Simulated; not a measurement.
# LaSi2Co2, PBE: a self-consistent calculation at fixed positions

Program: an electronic-structure code (development build), plane waves with its own PAW datasets. The cell is strained, with displaced atoms. It was generated, and needn't be a real material.

## Input

Lengths are in Å, energies in eV and positions fractional. Keys for the starting density, mixing and convergence are left out.

```yaml
crystal:
  lattice:
    - [0.020517, 4.061235, -0.008012]
    - [4.072064, 0.020517, 0.001394]
    - [2.044542, 2.050925, -5.084128]
  atoms:
    - { symbol: La, position: [0.989605, 0.966341, 0.0412] }
    - { symbol: Si, position: [0.369375, 0.418996, 0.232802] }
    - { symbol: Si, position: [0.595347, 0.645955, 0.749436] }
    - { symbol: Co, position: [0.793194, 0.231381, 0.538336] }
    - { symbol: Co, position: [0.214702, 0.754871, 0.528105] }
kpoints:
  mp_grid: { grid: [5, 5, 4], shift: [0.0, 0.0, 0.0] }
magnetization:
  spin_polarized: false
scf:
  occupations: { method: fermi_dirac }
  lower_state_search: "off"
hamiltonian:
  pseudopotentials: { kind: paw }
  xc: pbe
basis:
  ecutwfc: 420
```

## Result

- Free energy: -17776.5749 eV per cell, -3555.3150 eV per atom (its zero depends on the PAW datasets)
- Energy extrapolated to zero smearing: -17776.4955 eV per cell
- Valence electrons: 53
- k-points at the start of the run: 51
- Spin: not polarised

Electrons near each atom are the smooth valence density's integral over a sphere (radii in Å: La 1.40, Si 1.40, Co 1.39). The spheres may overlap, only waves up to 11 Å⁻¹ are summed, and the values aren't ionic charges.

| Atom | Electrons |
|---|---|
| La 1 | 8.34 |
| Si 2 | 3.54 |
| Si 3 | 3.74 |
| Co 4 | 16.83 |
| Co 5 | 16.81 |

Long-wave Fourier components of the smooth valence density, as its integral over the cell times exp(-iG·r), in electrons:

| h k l | d, Å | Re | Im |
|---|---|---|---|
| 0 0 1 | 5.081 | -22.2 | 4.40 |
| 0 1 0 | 3.781 | 4.88 | 1.85 |
| 0 1 1 | 3.779 | 1.99 | 0.33 |
| 1 0 1 | 3.776 | -4.45 | 0.27 |
| 1 0 0 | 3.766 | 9.71 | -0.12 |
| 1 1 1 | 2.890 | -18.2 | 4.58 |
| 1 -1 0 | 2.861 | -17.9 | 1.70 |
| 1 0 2 | 2.606 | 10.0 | -4.16 |
| 0 1 -1 | 2.605 | 1.08 | 0.54 |
| 0 1 2 | 2.603 | 4.00 | -1.08 |
| 1 0 -1 | 2.596 | -1.23 | 0.10 |
| 0 0 2 | 2.540 | 22.1 | -10.8 |
| 1 1 2 | 2.515 | 23.0 | -9.25 |
| 1 1 0 | 2.510 | 25.1 | 1.15 |

This state isn't known to be the ground state.
